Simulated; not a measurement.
# Ca3NPAs, r2SCAN: a self-consistent calculation at fixed positions

Program: an electronic-structure code (development build), plane waves with its own PAW datasets. The cell is a crystal's, with a point defect. It was generated, and needn't be a real material.

## Input

Lengths are in Å, energies in eV and positions fractional. Keys for the starting density, mixing and convergence are left out.

```yaml
crystal:
  lattice:
    - [4.925869, -0.016861, -0.028274]
    - [-0.016861, 4.886516, 0.017511]
    - [-0.028274, 0.017511, 4.89826]
  atoms:
    - { symbol: Ca, position: [0.995282, 0.512095, 0.511198] }
    - { symbol: Ca, position: [0.501958, 0.992042, 0.483351] }
    - { symbol: Ca, position: [0.50533, 0.511385, 0.017575] }
    - { symbol: "N", position: [0.501087, 0.499107, 0.498287] }
    - { symbol: P, position: [0.021768, 0.010574, 0.005312] }
    - { symbol: As, position: [0.946758, 0.028672, 0.344321] }
kpoints:
  mp_grid: { grid: [4, 4, 4], shift: [0.5, 0.0, 0.5] }
magnetization:
  spin_polarized: false
scf:
  occupations: { method: cold, width: 0.0183 }
  lower_state_search: "off"
hamiltonian:
  pseudopotentials: { kind: paw }
  xc: r2scan
basis:
  ecutwfc: 500
```

## Result

- Free energy: -11471.8519 eV per cell, -1911.9753 eV per atom (its zero depends on the PAW datasets)
- Energy extrapolated to zero smearing: -11471.8519 eV per cell
- Valence electrons: 55
- k-points at the start of the run: 32
- Spin: not polarised

Electrons near each atom are the smooth valence density's integral over a sphere (radii in Å: Ca 1.40, N 1.02, P 1.39, As 1.40). The spheres may overlap, only waves up to 11 Å⁻¹ are summed, and the values aren't ionic charges.

| Atom | Electrons |
|---|---|
| Ca 1 | 8.74 |
| Ca 2 | 8.85 |
| Ca 3 | 8.48 |
| N 4 | 4.76 |
| P 5 | 6.01 |
| As 6 | 15.42 |

Long-wave Fourier components of the smooth valence density, as its integral over the cell times exp(-iG·r), in electrons:

| h k l | d, Å | Re | Im |
|---|---|---|---|
| 1 0 0 | 4.926 | 3.33 | 4.33 |
| 0 0 1 | 4.898 | -16.2 | -11.8 |
| 0 1 0 | 4.886 | 3.90 | -1.04 |
| 1 0 -1 | 3.493 | -8.86 | 4.36 |
| 1 -1 0 | 3.481 | 9.84 | 5.25 |
| 0 1 1 | 3.472 | -7.55 | -8.87 |
| 1 1 0 | 3.457 | 11.0 | 0.63 |
| 1 0 1 | 3.453 | -2.65 | -9.41 |
| 0 1 -1 | 3.447 | -4.32 | 10.1 |
| 1 -1 -1 | 2.855 | 5.36 | 5.29 |
| 1 1 -1 | 2.829 | 7.59 | 6.80 |
| 1 1 1 | 2.820 | 9.87 | -10.3 |
| 1 -1 1 | 2.820 | 13.5 | -9.91 |
| 2 0 0 | 2.463 | 24.7 | 5.05 |

This state isn't known to be the ground state.
